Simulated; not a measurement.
# PIn, r2SCAN with spin-orbit coupling: a self-consistent calculation at fixed positions

Program: an electronic-structure code (development build), plane waves with its own PAW datasets. The cell is a known structure type with other elements put in, at an estimated volume. It was generated, and needn't be a real material.

## Input

Lengths are in Å, energies in eV and positions fractional. Keys for the starting density, mixing and convergence are left out.

```yaml
crystal:
  lattice:
    - [0.0, 2.941571, 2.941571]
    - [2.941571, 0.0, 2.941571]
    - [2.941571, 2.941571, 0.0]
  atoms:
    - { symbol: P, position: [0.25, 0.25, 0.25] }
    - { symbol: In, position: [0.0, 0.0, 0.0] }
kpoints:
  mp_grid: { grid: [5, 5, 5], shift: [0.0, 0.0, 0.0] }
magnetization:
  noncollinear: true
  spin_orbit: true
scf:
  occupations: { method: fermi_dirac, width: 0.0105 }
hamiltonian:
  pseudopotentials: { kind: paw_fr }
  xc: r2scan
basis:
  ecutwfc: 500
```

## Result

- Free energy: -6361.8419 eV per cell, -3180.9210 eV per atom (its zero depends on the PAW datasets)
- Energy extrapolated to zero smearing: -6361.8419 eV per cell
- Valence electrons: 18
- k-points at the start of the run: 10
- Spin: spinor wavefunctions, with every site's spin moment under 0.01 μB

Electrons near each atom are the smooth valence density's integral over a sphere (radii in Å: P 1.39, In 1.40). The spheres may overlap, only waves up to 11 Å⁻¹ are summed, and the values aren't ionic charges.

| Atom | Electrons |
|---|---|
| P 1 | 4.60 |
| In 2 | 11.55 |

Long-wave Fourier components of the smooth valence density, as its integral over the cell times exp(-iG·r), in electrons:

| h k l | d, Å | Re | Im |
|---|---|---|---|
| 0 1 0 | 3.397 | 8.32 | -2.33 |
| 1 0 0 | 3.397 | 8.32 | -2.33 |
| 0 0 1 | 3.397 | 8.32 | -2.33 |
| 1 1 1 | 3.397 | 8.32 | 2.33 |
| 0 1 1 | 2.942 | 5.70 | 0.00 |
| 1 0 1 | 2.942 | 5.70 | 0.00 |
| 1 1 0 | 2.942 | 5.70 | 0.00 |
| 1 -1 0 | 2.080 | 5.44 | 0.00 |
| 0 1 -1 | 2.080 | 5.44 | 0.00 |
| 1 0 -1 | 2.080 | 5.44 | 0.00 |
| 1 2 1 | 2.080 | 5.44 | 0.00 |
| 2 1 1 | 2.080 | 5.44 | 0.00 |
| 1 1 2 | 2.080 | 5.44 | 0.00 |
| 0 2 1 | 1.774 | 3.91 | -0.04 |

This state isn't known to be the ground state.
